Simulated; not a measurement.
# O6W2, r2SCAN: a self-consistent calculation at fixed positions

Program: an electronic-structure code (development build), plane waves with its own PAW datasets. The cell is strained, with displaced atoms. It was generated, and needn't be a real material.

## Input

Lengths are in Å, energies in eV and positions fractional. Keys for the starting density, mixing and convergence are left out.

```yaml
crystal:
  lattice:
    - [5.62808747, 0.0760886, -0.02035579]
    - [0.0760886, 5.45638356, 0.02602355]
    - [-0.0137158, 0.01753476, 3.75994282]
  atoms:
    - { symbol: O, position: [0.25267775, 0.24827191, 0.47873648] }
    - { symbol: O, position: [0.75513661, 0.74931499, 0.52165769] }
    - { symbol: W, position: [0.24918639, 0.25014375, 0.9307394] }
    - { symbol: W, position: [0.75026662, 0.74982767, 0.07380726] }
    - { symbol: O, position: [0.99680551, 0.00129763, 0.00164205] }
    - { symbol: O, position: [0.50631483, 0.9985886, 0.00142326] }
    - { symbol: O, position: [0.50004068, 0.49789953, 0.99977012] }
    - { symbol: O, position: [0.99801797, 0.50018325, 0.00094612] }
kpoints:
  mp_grid: { grid: [3, 4, 5], shift: [0.0, 0.5, 0.0] }
magnetization:
  spin_polarized: false
scf:
  occupations: { method: fermi_dirac }
  lower_state_search: "off"
hamiltonian:
  pseudopotentials: { kind: paw }
  xc: r2scan
basis:
  ecutwfc: 500
```

## Result

- Free energy: -24207.7267 eV per cell, -3025.9658 eV per atom (its zero depends on the PAW datasets)
- Energy extrapolated to zero smearing: -24207.7258 eV per cell
- Valence electrons: 64
- k-points at the start of the run: 30
- Spin: not polarised

Electrons near each atom are the smooth valence density's integral over a sphere (radii in Å: O 0.95, W 1.40). The spheres may overlap, only waves up to 11 Å⁻¹ are summed, and the values aren't ionic charges.

| Atom | Electrons |
|---|---|
| O 1 | 5.92 |
| O 2 | 5.94 |
| W 3 | 13.30 |
| W 4 | 13.47 |
| O 5 | 5.71 |
| O 6 | 5.77 |
| O 7 | 5.71 |
| O 8 | 5.77 |

Long-wave Fourier components of the smooth valence density, as the integral over the cell of the density times exp(-iG·r), in electrons:

| h k l | d, Å | Re | Im |
|---|---|---|---|
| 1 0 0 | 5.626 | 0.16 | 0.41 |
| 0 1 0 | 5.455 | 0.02 | -0.06 |
| 1 1 0 | 3.971 | -28.1 | 0.38 |
| 1 -1 0 | 3.864 | 27.7 | -0.03 |
| 0 0 1 | 3.760 | 25.8 | -0.33 |
| 1 0 -1 | 3.137 | -5.28 | 0.25 |
| 1 0 1 | 3.115 | 5.20 | 0.24 |
| 0 1 1 | 3.110 | 5.18 | -0.21 |
| 0 1 -1 | 3.082 | -5.21 | -0.05 |
| 2 0 0 | 2.813 | -4.47 | 0.30 |
| 1 1 1 | 2.733 | -3.05 | 0.21 |
| 1 1 -1 | 2.728 | -3.04 | -0.16 |
| 0 2 0 | 2.727 | -4.25 | -0.01 |
| 1 -1 -1 | 2.711 | 2.97 | 0.63 |

This state isn't known to be the ground state.
